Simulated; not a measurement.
# Ce2Si2Os2, PBE +U: a self-consistent calculation at fixed positions

Program: an electronic-structure code (development build), plane waves with its own PAW datasets. The cell is strained, with displaced atoms. It was generated, and needn't be a real material.

## Input

Lengths are in Å, energies in eV and positions fractional. Keys for the starting density, mixing and convergence are left out.

```yaml
crystal:
  lattice:
    - [4.251773, 0.00642, 0.005557]
    - [0.00642, 4.236167, -0.000767]
    - [0.009276, -0.00128, 7.115744]
  atoms:
    - { symbol: Ce, position: [0.310477, 0.21674, 0.686032], spin: 1.0 }
    - { symbol: Ce, position: [0.749285, 0.694607, 0.307517], spin: 1.0 }
    - { symbol: Si, position: [0.229881, 0.275263, 0.172327] }
    - { symbol: Si, position: [0.730372, 0.724462, 0.843841] }
    - { symbol: Os, position: [0.767546, 0.300526, 0.961927], spin: 2.0 }
    - { symbol: Os, position: [0.286066, 0.777199, 0.954117], spin: 2.0 }
kpoints:
  mp_grid: { grid: [4, 4, 3], shift: [0.0, 0.0, 0.0] }
magnetization:
  spin_polarized: true
scf:
  occupations: { method: fermi_dirac }
hamiltonian:
  pseudopotentials: { kind: paw }
  xc: pbe
  hubbard:
    projectors: all-electron-ortho-atomic
    sites:
      - { species: Ce, l: f, u_eff: 2.88 }
      - { species: Os, l: d, u_eff: 4.0 }
basis:
  ecutwfc: 420
```

## Result

- Free energy: -37182.9473 eV per cell, -6197.1579 eV per atom (its zero depends on the PAW datasets)
- Energy extrapolated to zero smearing: -37182.8748 eV per cell
- Valence electrons: 64
- k-points at the start of the run: 26
- Spin: collinear
- Total spin moment of the cell: about 2.3 μB

Electrons near each atom are the smooth valence density's integral over a sphere (radii in Å: Ce 1.40, Si 1.40, Os 1.40). The spheres may overlap, only waves up to 11 Å⁻¹ are summed, and the values aren't ionic charges. The spin moments are the program's own, from other spheres that don't overlap.

| Atom | Electrons | Spin moment, μB |
|---|---|---|
| Ce 1 | 9.53 | 0.92 |
| Ce 2 | 9.35 | 1.01 |
| Si 3 | 3.47 | 0.01 |
| Si 4 | 5.20 | 0.00 |
| Os 5 | 15.46 | -0.01 |
| Os 6 | 15.40 | -0.01 |

Long-wave Fourier components of the smooth valence density, as its integral over the cell times exp(-iG·r), in electrons:

| h k l | d, Å | Re | Im |
|---|---|---|---|
| 0 0 1 | 7.116 | 23.9 | 7.25 |
| 1 0 0 | 4.252 | -4.13 | 0.71 |
| 0 1 0 | 4.236 | -3.42 | 0.12 |
| 1 0 1 | 3.654 | 8.10 | -2.27 |
| 1 0 -1 | 3.646 | -8.79 | 3.51 |
| 0 1 -1 | 3.640 | -8.93 | -2.11 |
| 0 1 1 | 3.639 | 5.69 | 3.60 |
| 0 0 2 | 3.558 | 8.07 | 10.6 |
| 1 1 0 | 3.006 | 5.91 | -8.64 |
| 1 -1 0 | 2.996 | -7.95 | -5.16 |
| 1 1 1 | 2.770 | 17.0 | -2.64 |
| 1 1 -1 | 2.767 | 16.7 | -10.6 |
| 1 -1 1 | 2.764 | -16.5 | -4.68 |
| 1 -1 -1 | 2.760 | -19.1 | 4.86 |

This state isn't known to be the ground state. An open f shell has many self-consistent states, and a run often ends in a higher one.
